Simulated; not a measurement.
# SnSi2O6Mg, PBE: a self-consistent calculation at fixed positions

Program: an electronic-structure code (development build), plane waves with its own PAW datasets. The cell is a known structure type with other elements put in, at an estimated volume. It was generated, and needn't be a real material.

## Input

Lengths are in Å, energies in eV and positions fractional. Keys for the starting density, mixing and convergence are left out.

```yaml
crystal:
  lattice:
    - [2.49445, 4.320512, 0.0]
    - [-2.49445, 4.320512, 0.0]
    - [-2.49445, 1.440167, 5.27472]
  atoms:
    - { symbol: Sn, position: [0.5, 0.0, 0.5] }
    - { symbol: Si, position: [0.27, 0.46, 0.81] }
    - { symbol: Si, position: [0.73, 0.54, 0.19] }
    - { symbol: O, position: [0.524, 0.243, 0.735] }
    - { symbol: O, position: [0.233, 0.789, 0.735] }
    - { symbol: O, position: [0.978, 0.498, 0.735] }
    - { symbol: O, position: [0.476, 0.757, 0.265] }
    - { symbol: O, position: [0.767, 0.211, 0.265] }
    - { symbol: O, position: [0.022, 0.502, 0.265] }
    - { symbol: Mg, position: [0.0, 0.0, 0.0] }
kpoints:
  mp_grid: { grid: [4, 5, 4], shift: [0.5, 0.0, 0.0] }
magnetization:
  spin_polarized: false
scf:
  occupations: { method: fermi_dirac }
  lower_state_search: "off"
hamiltonian:
  pseudopotentials: { kind: paw }
  xc: pbe
total_charge: -2
basis:
  ecutwfc: 420
```

## Result

- Free energy: -12599.8938 eV per cell, -1259.9894 eV per atom (its zero depends on the PAW datasets)
- Energy extrapolated to zero smearing: -12599.8252 eV per cell
- Valence electrons: 70
- k-points at the start of the run: 40
- Spin: not polarised

Electrons near each atom are the smooth valence density's integral over a sphere (radii in Å: Sn 1.40, Si 1.40, O 0.95, Mg 1.40). The spheres may overlap, only waves up to 11 Å⁻¹ are summed, and the values aren't ionic charges.

| Atom | Electrons |
|---|---|
| Sn 1 | 12.52 |
| Si 2 | 9.91 |
| Si 3 | 9.91 |
| O 4 | 6.07 |
| O 5 | 6.07 |
| O 6 | 6.07 |
| O 7 | 6.07 |
| O 8 | 6.07 |
| O 9 | 6.07 |
| Mg 10 | 9.09 |

Long-wave Fourier components of the smooth valence density, as its integral over the cell times exp(-iG·r), in electrons:

| h k l | d, Å | Re | Im |
|---|---|---|---|
| 0 0 1 | 5.275 | -3.91 | 0.00 |
| 0 1 1 | 4.168 | -1.69 | 0.00 |
| 1 0 0 | 4.168 | -1.69 | 0.00 |
| 1 1 0 | 4.168 | -1.69 | 0.00 |
| 1 0 -1 | 3.792 | 6.70 | 0.00 |
| 0 1 0 | 3.792 | 6.70 | 0.00 |
| 1 1 1 | 3.792 | 6.70 | 0.00 |
| 0 1 2 | 2.918 | 22.7 | 0.00 |
| 1 0 1 | 2.918 | 22.7 | 0.00 |
| 1 1 -1 | 2.918 | 22.7 | 0.00 |
| 0 0 2 | 2.637 | -11.6 | 0.00 |
| 0 1 -1 | 2.553 | -1.06 | 0.00 |
| 1 0 -2 | 2.553 | -1.06 | 0.00 |
| 1 1 2 | 2.553 | -1.06 | 0.00 |

This state isn't known to be the ground state.
